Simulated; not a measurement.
# YV2O8K3, r2SCAN: a self-consistent calculation at fixed positions

Program: an electronic-structure code (development build), plane waves with its own PAW datasets. The cell is strained, with displaced atoms. It was generated, and needn't be a real material.

## Input

Lengths are in Å, energies in eV and positions fractional. Keys for the starting density, mixing and convergence are left out.

```yaml
crystal:
  lattice:
    - [6.09050442, -0.00911583, 0.00395354]
    - [-3.05314676, 5.25979614, -0.00748093]
    - [0.0051221, -0.00823421, 7.80188614]
  atoms:
    - { symbol: "Y", position: [0.0122622, 0.9958689, 0.48998439] }
    - { symbol: V, position: [0.66844696, 0.32793614, 0.73780889] }
    - { symbol: V, position: [0.32944354, 0.66285213, 0.24681977] }
    - { symbol: O, position: [0.66382336, 0.31245765, 0.95172524] }
    - { symbol: O, position: [0.31499776, 0.66624601, 0.04416834] }
    - { symbol: O, position: [0.37989778, 0.16814937, 0.67630236] }
    - { symbol: O, position: [0.79626117, 0.17507082, 0.67170106] }
    - { symbol: O, position: [0.83165288, 0.64647532, 0.67587678] }
    - { symbol: O, position: [0.16160214, 0.34275749, 0.34034642] }
    - { symbol: O, position: [0.1641821, 0.81354252, 0.33058966] }
    - { symbol: O, position: [0.64368414, 0.8023263, 0.32800802] }
    - { symbol: K, position: [0.6741084, 0.32708852, 0.30617141] }
    - { symbol: K, position: [0.31311477, 0.6557015, 0.70414433] }
    - { symbol: K, position: [0.98635577, 0.98824439, 0.98907978] }
kpoints:
  mp_grid: { grid: [4, 4, 3], shift: [0.0, 0.5, 0.5] }
magnetization:
  spin_polarized: false
scf:
  occupations: { method: gaussian, width: 0.1851 }
  lower_state_search: "off"
hamiltonian:
  pseudopotentials: { kind: paw }
  xc: r2scan
basis:
  ecutwfc: 500
```

## Result

- Free energy: -18886.5345 eV per cell, -1349.0382 eV per atom (its zero depends on the PAW datasets)
- Energy extrapolated to zero smearing: -18886.5345 eV per cell
- Valence electrons: 112
- k-points at the start of the run: 24
- Spin: not polarised

Electrons near each atom are the smooth valence density's integral over a sphere (radii in Å: Y 1.40, V 1.40, O 0.95, K 1.40). The spheres may overlap, only waves up to 11 Å⁻¹ are summed, and the values aren't ionic charges.

| Atom | Electrons |
|---|---|
| Y 1 | 8.89 |
| V 2 | 16.00 |
| V 3 | 14.51 |
| O 4 | 5.71 |
| O 5 | 5.78 |
| O 6 | 5.87 |
| O 7 | 5.89 |
| O 8 | 5.75 |
| O 9 | 5.71 |
| O 10 | 5.73 |
| O 11 | 5.70 |
| K 12 | 7.82 |
| K 13 | 7.82 |
| K 14 | 7.77 |

Long-wave Fourier components of the smooth valence density, as its integral over the cell times exp(-iG·r), in electrons:

| h k l | d, Å | Re | Im |
|---|---|---|---|
| 0 0 1 | 7.802 | -12.7 | 0.71 |
| 1 -1 0 | 5.277 | -9.12 | -2.01 |
| 1 0 0 | 5.263 | -3.77 | 0.75 |
| 0 1 0 | 5.255 | -4.97 | 0.01 |
| 1 -1 1 | 4.375 | 14.5 | -0.47 |
| 1 -1 -1 | 4.366 | -24.4 | 4.55 |
| 1 0 1 | 4.363 | -23.6 | -2.12 |
| 0 1 -1 | 4.363 | -23.1 | 0.57 |
| 1 0 -1 | 4.363 | 13.8 | 1.19 |
| 0 1 1 | 4.354 | 15.0 | 1.95 |
| 0 0 2 | 3.901 | -24.2 | 1.51 |
| 1 -1 2 | 3.140 | 18.8 | 4.19 |
| 0 1 -2 | 3.135 | 16.5 | -1.69 |
| 1 0 2 | 3.134 | 16.8 | 2.04 |

This state isn't known to be the ground state.
